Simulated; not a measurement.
# NaOCN, a composed functional: a self-consistent calculation at fixed positions

Program: an electronic-structure code (development build), plane waves with its own PAW datasets. The cell is strained, with displaced atoms. It was generated, and needn't be a real material.

## Input

Lengths are in Å, energies in eV and positions fractional. Keys for the starting density, mixing and convergence are left out.

```yaml
crystal:
  lattice:
    - [1.144691, -3.383668, -0.03444]
    - [0.012394, 1.87003, -3.103072]
    - [4.538157, 3.516896, 0.095348]
  atoms:
    - { symbol: Na, position: [0.504534, 0.508634, 0.502778] }
    - { symbol: O, position: [0.904425, 0.079464, 0.754584] }
    - { symbol: C, position: [0.016005, 0.017945, 0.979878] }
    - { symbol: "N", position: [0.073911, 0.919432, 0.234584] }
kpoints:
  mp_grid: { grid: [4, 4, 2], shift: [0, 0, 0] }
magnetization:
  spin_polarized: false
scf:
  occupations: { method: fermi_dirac }
hamiltonian:
  pseudopotentials: { kind: paw }
  xc:
    exchange: pbe
    correlation: pbe
    exx: { coeff: 0.269, omega: 0.119 }
basis:
  ecutwfc: 420
```

## Result

The hybrid ran on the mesh above. Its free energy and density were then corrected to a 6×6×4 mesh, by adding the change that a PBE run showed between the two meshes.

- Free energy: -2688.4734 eV per cell, -672.1183 eV per atom (its zero depends on the PAW datasets)
- Valence electrons: 24
- k-points at the start of the run: 20
- Spin: not polarised

Electrons near each atom are the smooth valence density's integral over a sphere (radii in Å: Na 1.40, O 0.95, C 1.06, N 1.02). The spheres may overlap, only waves up to 11 Å⁻¹ are summed, and the values aren't ionic charges.

| Atom | Electrons |
|---|---|
| Na 1 | 8.26 |
| O 2 | 6.03 |
| C 3 | 4.98 |
| N 4 | 4.95 |

Long-wave Fourier components of the smooth valence density, as its integral over the cell times exp(-iG·r), in electrons:

| h k l | d, Å | Re | Im |
|---|---|---|---|
| 0 0 1 | 5.340 | -4.17 | 1.35 |
| 0 1 0 | 3.128 | 2.49 | -0.35 |
| 1 0 0 | 3.060 | 2.19 | 0.97 |
| 1 -1 -1 | 3.043 | 2.47 | -0.79 |
| 1 0 -1 | 2.944 | 13.0 | -1.23 |
| 0 1 1 | 2.937 | 12.7 | 0.60 |
| 1 -1 0 | 2.877 | 12.3 | 1.35 |
| 0 0 2 | 2.670 | 0.86 | -0.31 |
| 0 1 -1 | 2.511 | 4.83 | -1.46 |
| 1 -1 -2 | 2.459 | 4.99 | -0.94 |
| 1 0 1 | 2.437 | 4.56 | 0.42 |
| 1 0 -2 | 2.270 | -9.30 | -1.13 |
| 0 1 2 | 2.237 | -9.24 | 0.98 |
| 1 -1 1 | 2.216 | -9.29 | 0.26 |

This state isn't known to be the ground state.
